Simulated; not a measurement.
# LaRbO2, r2SCAN: a self-consistent calculation at fixed positions

Program: an electronic-structure code (development build), plane waves with its own PAW datasets. The cell is strained, with displaced atoms. It was generated, and needn't be a real material.

## Input

Lengths are in Å, energies in eV and positions fractional. Keys for the starting density, mixing and convergence are left out.

```yaml
crystal:
  lattice:
    - [3.787117, 0.028998, 0.014811]
    - [-1.868445, 3.265214, 0.013216]
    - [0.00919, -2.144781, 6.580547]
  atoms:
    - { symbol: La, position: [0.482084, 0.977899, 0.496022] }
    - { symbol: Rb, position: [0.980901, 0.995197, 0.002082] }
    - { symbol: O, position: [0.224961, 0.434509, 0.654725] }
    - { symbol: O, position: [0.782901, 0.56231, 0.33279] }
kpoints:
  mp_grid: { grid: [6, 6, 3], shift: [0.5, 0.0, 0.0] }
magnetization:
  spin_polarized: false
scf:
  occupations: { method: gaussian, width: 0.0468 }
  lower_state_search: "off"
hamiltonian:
  pseudopotentials: { kind: paw }
  xc: r2scan
basis:
  ecutwfc: 500
```

## Result

- Free energy: -10685.7566 eV per cell, -2671.4392 eV per atom (its zero depends on the PAW datasets)
- Energy extrapolated to zero smearing: -10685.7566 eV per cell
- Valence electrons: 32
- k-points at the start of the run: 54
- Spin: not polarised

Electrons near each atom are the smooth valence density's integral over a sphere (radii in Å: La 1.40, Rb 1.40, O 0.95). The spheres may overlap, only waves up to 11 Å⁻¹ are summed, and the values aren't ionic charges.

| Atom | Electrons |
|---|---|
| La 1 | 8.30 |
| Rb 2 | 7.47 |
| O 3 | 5.67 |
| O 4 | 5.66 |

Long-wave Fourier components of the smooth valence density, as the integral over the cell of the density times exp(-iG·r), in electrons:

| h k l | d, Å | Re | Im |
|---|---|---|---|
| 0 0 1 | 6.594 | -7.52 | -0.56 |
| 0 0 2 | 3.297 | 5.01 | -0.22 |
| 1 0 0 | 3.263 | 1.79 | 0.00 |
| 0 1 -1 | 3.229 | 1.58 | -0.36 |
| 1 -1 0 | 3.214 | 2.14 | 0.45 |
| 0 1 0 | 3.124 | -0.09 | 0.65 |
| 1 0 -1 | 3.119 | -0.17 | 1.52 |
| 1 -1 1 | 3.095 | -0.32 | 0.29 |
| 1 0 1 | 2.762 | 13.7 | 0.97 |
| 1 -1 -1 | 2.720 | 13.2 | -0.26 |
| 0 1 -2 | 2.717 | 13.6 | 0.05 |
| 0 1 1 | 2.540 | 6.85 | -0.10 |
| 1 0 -2 | 2.519 | 6.60 | -0.38 |
| 1 -1 2 | 2.515 | 6.46 | 0.41 |

This state isn't known to be the ground state.
